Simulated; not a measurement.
# Rb4Se6Si2, PBEsol: a self-consistent calculation at fixed positions

Program: an electronic-structure code (development build), plane waves with its own PAW datasets. The cell is a known structure type with other elements put in, then strained and with its atoms displaced. It was generated, and needn't be a real material.

## Input

Lengths are in Å, energies in eV and positions fractional. Keys for the starting density, mixing and convergence are left out.

```yaml
crystal:
  lattice:
    - [-0.006266, 7.146257, 0.004427]
    - [6.813399, -3.579227, 0.115902]
    - [-1.418932, 3.569159, -8.202379]
  atoms:
    - { symbol: Rb, position: [0.815311, 0.44482, 0.8157] }
    - { symbol: Rb, position: [0.18562, 0.560484, 0.184558] }
    - { symbol: Se, position: [0.105675, 0.808396, 0.597422] }
    - { symbol: Se, position: [0.883005, 0.184275, 0.409915] }
    - { symbol: Si, position: [0.125301, 0.053643, 0.816973] }
    - { symbol: Si, position: [0.878819, 0.954901, 0.188862] }
    - { symbol: Se, position: [0.29068, 0.998265, 0.997451] }
    - { symbol: Se, position: [0.712265, 0.998937, 0.999095] }
    - { symbol: Rb, position: [0.588261, 0.802316, 0.63258] }
    - { symbol: Rb, position: [0.412131, 0.19794, 0.368153] }
    - { symbol: Se, position: [0.297238, 0.377104, 0.773116] }
    - { symbol: Se, position: [0.697602, 0.632668, 0.226616] }
kpoints:
  mp_grid: { grid: [3, 3, 3], shift: [0.0, 0.0, 0.0] }
magnetization:
  spin_polarized: false
scf:
  occupations: { method: fermi_dirac }
  lower_state_search: "off"
hamiltonian:
  pseudopotentials: { kind: paw }
  xc: pbesol
basis:
  ecutwfc: 420
```

## Result

- Free energy: -46666.5043 eV per cell, -3888.8754 eV per atom (its zero depends on the PAW datasets)
- Energy extrapolated to zero smearing: -46666.5033 eV per cell
- Valence electrons: 140
- k-points at the start of the run: 14
- Spin: not polarised

Electrons near each atom are the smooth valence density's integral over a sphere (radii in Å: Rb 1.40, Se 1.40, Si 1.40). The spheres may overlap, only waves up to 11 Å⁻¹ are summed, and the values aren't ionic charges.

| Atom | Electrons |
|---|---|
| Rb 1 | 7.44 |
| Rb 2 | 7.43 |
| Se 3 | 15.09 |
| Se 4 | 15.12 |
| Si 5 | 3.28 |
| Si 6 | 3.36 |
| Se 7 | 14.90 |
| Se 8 | 14.90 |
| Rb 9 | 7.46 |
| Rb 10 | 7.45 |
| Se 11 | 15.04 |
| Se 12 | 15.06 |

Long-wave Fourier components of the smooth valence density, as its integral over the cell times exp(-iG·r), in electrons:

| h k l | d, Å | Re | Im |
|---|---|---|---|
| 0 0 1 | 8.179 | 7.72 | 0.90 |
| 0 1 0 | 6.691 | 16.7 | 1.25 |
| 1 -1 1 | 6.066 | 4.23 | -0.52 |
| 1 0 0 | 6.062 | 3.77 | 0.67 |
| 0 1 -1 | 5.731 | 8.27 | 1.09 |
| 1 -1 0 | 5.721 | 8.30 | 1.15 |
| 1 0 1 | 5.710 | 9.04 | 0.23 |
| 0 1 1 | 4.761 | 11.6 | -0.08 |
| 1 0 -1 | 4.317 | -37.0 | -1.80 |
| 1 -1 2 | 4.315 | -36.6 | -0.30 |
| 0 0 2 | 4.089 | -0.34 | 0.18 |
| 1 -1 -1 | 3.958 | -3.43 | 0.43 |
| 1 0 2 | 3.952 | -3.04 | 0.27 |
| 1 -2 1 | 3.825 | -2.71 | -1.55 |

This state isn't known to be the ground state.
